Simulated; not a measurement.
# Ni4Au2, ωPBEh: a self-consistent calculation at fixed positions

Program: an electronic-structure code (development build), plane waves with its own PAW datasets. The cell is a known structure type with other elements put in, then strained and with its atoms displaced. It was generated, and needn't be a real material.

## Input

Lengths are in Å, energies in eV and positions fractional. Keys for the starting density, mixing and convergence are left out.

```yaml
crystal:
  lattice:
    - [-0.001076, 3.345692, 3.336209]
    - [3.358304, -0.00529, 3.340422]
    - [3.350168, 3.341769, 0.002846]
  atoms:
    - { symbol: Ni, position: [0.582189, 0.643533, 0.612992] }
    - { symbol: Ni, position: [0.158599, 0.624302, 0.620043] }
    - { symbol: Ni, position: [0.575575, 0.644042, 0.107832] }
    - { symbol: Ni, position: [0.611822, 0.110632, 0.614588] }
    - { symbol: Au, position: [0.977012, 0.998586, 0.016992] }
    - { symbol: Au, position: [0.266255, 0.26435, 0.230861] }
kpoints:
  mp_grid: { grid: [3, 3, 3], shift: [0, 0, 0] }
magnetization:
  spin_polarized: false
scf:
  occupations: { method: gaussian, width: 0.1493 }
hamiltonian:
  pseudopotentials: { kind: paw }
  xc: wpbeh
basis:
  ecutwfc: 420
```

## Result

The hybrid ran on the mesh above. Its free energy and density were then corrected to a 5×5×5 mesh, by adding the change that a PBE run showed between the two meshes.

- Free energy: -49631.7263 eV per cell, -8271.9544 eV per atom (its zero depends on the PAW datasets)
- Valence electrons: 110
- k-points at the start of the run: 14
- Spin: not polarised

Electrons near each atom are the smooth valence density's integral over a sphere (radii in Å: Ni 1.38, Au 1.40). The spheres may overlap, only waves up to 11 Å⁻¹ are summed, and the values aren't ionic charges.

| Atom | Electrons |
|---|---|
| Ni 1 | 18.17 |
| Ni 2 | 18.20 |
| Ni 3 | 18.08 |
| Ni 4 | 18.00 |
| Au 5 | 17.95 |
| Au 6 | 18.00 |

Long-wave Fourier components of the smooth valence density, as its integral over the cell times exp(-iG·r), in electrons:

| h k l | d, Å | Re | Im |
|---|---|---|---|
| 0 1 0 | 3.870 | -4.98 | 10.8 |
| 1 0 0 | 3.864 | -17.5 | -0.53 |
| 1 1 1 | 3.862 | -4.29 | -7.43 |
| 0 0 1 | 3.858 | -6.36 | 5.19 |
| 0 1 1 | 3.355 | -2.17 | -1.70 |
| 1 0 1 | 3.346 | 3.73 | -0.23 |
| 1 1 0 | 3.337 | 5.50 | 4.31 |
| 1 -1 0 | 2.373 | 16.4 | 13.3 |
| 1 2 1 | 2.368 | 18.4 | -6.10 |
| 1 1 2 | 2.366 | 19.0 | -6.57 |
| 0 1 -1 | 2.363 | 17.8 | -1.05 |
| 1 0 -1 | 2.363 | 18.0 | 3.27 |
| 2 1 1 | 2.362 | 17.3 | 9.58 |
| 0 2 1 | 2.024 | 20.4 | 23.2 |

This state isn't known to be the ground state.
